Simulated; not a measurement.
# C4O4, r2SCANh: a self-consistent calculation at fixed positions

Program: an electronic-structure code (development build), plane waves with its own PAW datasets. The cell is strained, with displaced atoms. It was generated, and needn't be a real material.

## Input

Lengths are in Å, energies in eV and positions fractional. Keys for the starting density, mixing and convergence are left out.

```yaml
crystal:
  lattice:
    - [5.74357614, 0.04271686, -0.0113803]
    - [0.04271686, 5.74989923, -0.16956045]
    - [-0.0113803, -0.16956045, 5.66008821]
  atoms:
    - { symbol: C, position: [0.93888773, 0.96471368, 0.96028237] }
    - { symbol: C, position: [0.53942464, 0.03968086, 0.44890762] }
    - { symbol: C, position: [0.44869833, 0.54731104, 0.03583504] }
    - { symbol: C, position: [0.04120319, 0.45056324, 0.55332703] }
    - { symbol: O, position: [0.05357051, 0.05838553, 0.07261762] }
    - { symbol: O, position: [0.42960947, 0.91617214, 0.54959576] }
    - { symbol: O, position: [0.55910664, 0.42708313, 0.92509176] }
    - { symbol: O, position: [0.92371718, 0.56672824, 0.44558031] }
kpoints:
  mp_grid: { grid: [2, 2, 2], shift: [0, 0, 0] }
magnetization:
  spin_polarized: false
scf:
  occupations: { method: fermi_dirac }
hamiltonian:
  pseudopotentials: { kind: paw }
  xc: r2scanh
total_charge: 1
basis:
  ecutwfc: 500
```

## Result

The hybrid ran on the mesh above. Its free energy and density were then corrected to a 3×3×3 mesh, by adding the change that an r2SCAN run showed between the two meshes.

- Free energy: -3266.5460 eV per cell, -408.3182 eV per atom (its zero depends on the PAW datasets)
- Valence electrons: 39
- k-points at the start of the run: 8
- Spin: not polarised

Electrons near each atom are the smooth valence density's integral over a sphere (radii in Å: C 1.06, O 0.95). The spheres may overlap, only waves up to 11 Å⁻¹ are summed, and the values aren't ionic charges.

| Atom | Electrons |
|---|---|
| C 1 | 5.12 |
| C 2 | 4.59 |
| C 3 | 4.79 |
| C 4 | 4.56 |
| O 5 | 6.16 |
| O 6 | 5.96 |
| O 7 | 6.04 |
| O 8 | 5.95 |

Long-wave Fourier components of the smooth valence density, as its integral over the cell times exp(-iG·r), in electrons:

| h k l | d, Å | Re | Im |
|---|---|---|---|
| 1 0 0 | 5.743 | -0.11 | 0.52 |
| 0 1 0 | 5.742 | 0.06 | 0.48 |
| 0 0 1 | 5.653 | -0.42 | 0.04 |
| 0 1 -1 | 4.153 | 0.16 | -3.42 |
| 1 1 0 | 4.091 | 0.85 | -4.41 |
| 1 0 -1 | 4.035 | 0.31 | 4.30 |
| 1 -1 0 | 4.031 | 0.19 | -3.50 |
| 1 0 1 | 4.022 | 0.01 | -3.96 |
| 0 1 1 | 3.914 | 0.60 | -6.65 |
| 1 1 -1 | 3.386 | 22.8 | 1.01 |
| 1 -1 1 | 3.345 | 22.1 | -0.02 |
| 1 1 1 | 3.246 | 21.4 | 2.87 |
| 1 -1 -1 | 3.223 | 21.4 | 1.28 |
| 2 0 0 | 2.872 | 17.8 | 1.86 |

This state isn't known to be the ground state.
